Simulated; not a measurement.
# DyAg2In, PBE: a self-consistent calculation at fixed positions

Program: an electronic-structure code (development build), plane waves with its own PAW datasets. The cell matches entry 1509790 of the Crystallography Open Database, at 1.005 times its volume per atom.

## Input

Lengths are in Å, energies in eV and positions fractional. Keys for the starting density, mixing and convergence are left out.

```yaml
crystal:
  lattice:
    - [0.0, 3.460454, 3.460454]
    - [3.460454, 0.0, 3.460454]
    - [3.460454, 3.460454, 0.0]
  atoms:
    - { symbol: Dy, position: [0.0, 0.0, 0.0] }
    - { symbol: Ag, position: [0.25, 0.25, 0.25] }
    - { symbol: Ag, position: [0.75, 0.75, 0.75] }
    - { symbol: In, position: [0.5, 0.5, 0.5] }
kpoints:
  mp_grid: { grid: [5, 5, 5], shift: [0.0, 0.0, 0.0] }
magnetization:
  spin_polarized: false
scf:
  occupations: { method: fermi_dirac }
  lower_state_search: "off"
hamiltonian:
  pseudopotentials: { kind: paw }
  xc: pbe
basis:
  ecutwfc: 420
```

## Result

- Free energy: -31382.0359 eV per cell, -7845.5090 eV per atom (its zero depends on the PAW datasets)
- Energy extrapolated to zero smearing: -31381.6183 eV per cell
- Valence electrons: 71
- k-points at the start of the run: 10
- Spin: not polarised

Electrons near each atom are the smooth valence density's integral over a sphere (radii in Å: Dy 1.40, Ag 1.40, In 1.40). The spheres may overlap, only waves up to 11 Å⁻¹ are summed, and the values aren't ionic charges.

| Atom | Electrons |
|---|---|
| Dy 1 | 17.94 |
| Ag 2 | 18.14 |
| Ag 3 | 18.14 |
| In 4 | 11.50 |

Long-wave Fourier components of the smooth valence density, as its integral over the cell times exp(-iG·r), in electrons:

| h k l | d, Å | Re | Im |
|---|---|---|---|
| 0 0 1 | 3.996 | 5.67 | 0.00 |
| 0 1 0 | 3.996 | 5.67 | 0.00 |
| 1 0 0 | 3.996 | 5.67 | 0.00 |
| 1 1 1 | 3.996 | 5.67 | 0.00 |
| 0 1 1 | 3.461 | -5.36 | 0.00 |
| 1 0 1 | 3.461 | -5.36 | 0.00 |
| 1 1 0 | 3.461 | -5.36 | 0.00 |
| 0 1 -1 | 2.447 | 38.0 | 0.00 |
| 1 0 -1 | 2.447 | 38.0 | 0.00 |
| 1 1 2 | 2.447 | 38.0 | 0.00 |
| 1 2 1 | 2.447 | 38.0 | 0.00 |
| 1 -1 0 | 2.447 | 38.0 | 0.00 |
| 2 1 1 | 2.447 | 38.0 | 0.00 |
| 0 1 2 | 2.087 | 4.14 | 0.00 |

This state isn't known to be the ground state.
